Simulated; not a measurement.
# Sb2Li6, r2SCAN: a self-consistent calculation at fixed positions

Program: an electronic-structure code (development build), plane waves with its own PAW datasets. The cell is a crystal's, with a point defect. It was generated, and needn't be a real material.

## Input

Lengths are in Å, energies in eV and positions fractional. Keys for the starting density, mixing and convergence are left out.

```yaml
crystal:
  lattice:
    - [4.823813, -0.001326, -0.002848]
    - [-2.413055, 4.17881, -0.001351]
    - [-0.005034, -0.005663, 8.523169]
  atoms:
    - { symbol: Sb, position: [0.315222, 0.698762, 0.21238] }
    - { symbol: Li, position: [0.642169, 0.401197, 0.7466] }
    - { symbol: Li, position: [0.978805, 0.955615, 0.271329] }
    - { symbol: Li, position: [0.044463, 0.039992, 0.746317] }
    - { symbol: Li, position: [0.334908, 0.694547, 0.567975] }
    - { symbol: Li, position: [0.63728, 0.28599, 0.055761] }
    - { symbol: Li, position: [0.350168, 0.694456, 0.933289] }
    - { symbol: Sb, position: [0.711347, 0.404846, 0.405128] }
kpoints:
  mp_grid: { grid: [4, 4, 2], shift: [0.0, 0.0, 0.0] }
magnetization:
  spin_polarized: false
scf:
  occupations: { method: fermi_dirac }
  lower_state_search: "off"
hamiltonian:
  pseudopotentials: { kind: paw }
  xc: r2scan
basis:
  ecutwfc: 500
```

## Result

- Free energy: -14229.9496 eV per cell, -1778.7437 eV per atom (its zero depends on the PAW datasets)
- Energy extrapolated to zero smearing: -14229.8960 eV per cell
- Valence electrons: 48
- k-points at the start of the run: 20
- Spin: not polarised

Electrons near each atom are the smooth valence density's integral over a sphere (radii in Å: Sb 1.40, Li 1.40). The spheres may overlap, only waves up to 11 Å⁻¹ are summed, and the values aren't ionic charges.

| Atom | Electrons |
|---|---|
| Sb 1 | 13.18 |
| Li 2 | 2.57 |
| Li 3 | 2.78 |
| Li 4 | 2.42 |
| Li 5 | 2.51 |
| Li 6 | 2.55 |
| Li 7 | 2.76 |
| Sb 8 | 13.07 |

Long-wave Fourier components of the smooth valence density, as its integral over the cell times exp(-iG·r), in electrons:

| h k l | d, Å | Re | Im |
|---|---|---|---|
| 0 0 1 | 8.523 | -6.11 | -17.2 |
| 0 0 2 | 4.262 | -7.68 | 4.25 |
| 1 -1 0 | 4.179 | -11.7 | -3.78 |
| 0 1 0 | 4.178 | -12.3 | 5.16 |
| 1 0 0 | 4.177 | -8.06 | -0.05 |
| 0 1 -1 | 3.754 | -0.70 | -0.65 |
| 1 0 -1 | 3.753 | 1.85 | -12.9 |
| 1 -1 -1 | 3.752 | -1.30 | -0.68 |
| 1 -1 1 | 3.752 | 1.00 | 17.5 |
| 0 1 1 | 3.750 | 12.0 | 11.2 |
| 1 0 1 | 3.748 | -3.06 | -5.64 |
| 1 0 -2 | 2.985 | 8.83 | 7.59 |
| 0 1 -2 | 2.985 | -10.4 | -2.62 |
| 1 -1 -2 | 2.984 | -10.5 | -6.74 |

This state isn't known to be the ground state.
